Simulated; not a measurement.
# Pd2CeGa3, PBE: a self-consistent calculation at fixed positions

Program: an electronic-structure code (development build), plane waves with its own PAW datasets. The cell matches entry 1527129 of the Crystallography Open Database, at 1.021 times its volume per atom.

## Input

Lengths are in Å, energies in eV and positions fractional. Keys for the starting density, mixing and convergence are left out.

```yaml
crystal:
  lattice:
    - [5.433388, 0.0, 0.0]
    - [-2.716694, 4.705456, 0.0]
    - [0.0, 0.0, 4.282877]
  atoms:
    - { symbol: Pd, position: [0.3333, 0.6667, 0.0] }
    - { symbol: Pd, position: [0.6666, 0.3333, 0.0] }
    - { symbol: Ce, position: [0.0, 0.0, 0.0] }
    - { symbol: Ga, position: [0.5, 0.0, 0.5] }
    - { symbol: Ga, position: [0.5, 0.5, 0.5] }
    - { symbol: Ga, position: [0.0, 0.5, 0.5] }
kpoints:
  mp_grid: { grid: [4, 4, 4], shift: [0.0, 0.0, 0.5] }
magnetization:
  spin_polarized: false
scf:
  occupations: { method: fermi_dirac, width: 0.1298 }
  lower_state_search: "off"
hamiltonian:
  pseudopotentials: { kind: paw }
  xc: pbe
basis:
  ecutwfc: 420
```

## Result

- Free energy: -31874.8073 eV per cell, -5312.4679 eV per atom (its zero depends on the PAW datasets)
- Energy extrapolated to zero smearing: -31874.6148 eV per cell
- Valence electrons: 87
- k-points at the start of the run: 14
- Spin: not polarised

Electrons near each atom are the smooth valence density's integral over a sphere (radii in Å: Pd 1.40, Ce 1.40, Ga 1.40). The spheres may overlap, only waves up to 11 Å⁻¹ are summed, and the values aren't ionic charges.

| Atom | Electrons |
|---|---|
| Pd 1 | 17.43 |
| Pd 2 | 17.43 |
| Ce 3 | 9.20 |
| Ga 4 | 12.17 |
| Ga 5 | 12.17 |
| Ga 6 | 12.17 |

Long-wave Fourier components of the smooth valence density, as its integral over the cell times exp(-iG·r), in electrons:

| h k l | d, Å | Re | Im |
|---|---|---|---|
| 0 1 0 | 4.705 | -18.1 | 0.00 |
| 1 0 0 | 4.705 | -18.1 | 0.00 |
| 1 -1 0 | 4.705 | -18.1 | 0.00 |
| 0 0 1 | 4.283 | 4.11 | 0.00 |
| 0 1 1 | 3.167 | 2.13 | 0.00 |
| 0 1 -1 | 3.167 | 2.13 | 0.00 |
| 1 0 1 | 3.167 | 2.12 | 0.00 |
| 1 0 -1 | 3.167 | 2.12 | 0.00 |
| 1 -1 1 | 3.167 | 2.12 | 0.00 |
| 1 -1 -1 | 3.167 | 2.12 | 0.00 |
| 1 1 0 | 2.717 | 16.5 | 0.01 |
| 1 -2 0 | 2.717 | 16.5 | 0.01 |
| 2 -1 0 | 2.717 | 16.5 | 0.01 |
| 0 2 0 | 2.353 | 16.8 | 0.00 |

This state isn't known to be the ground state.
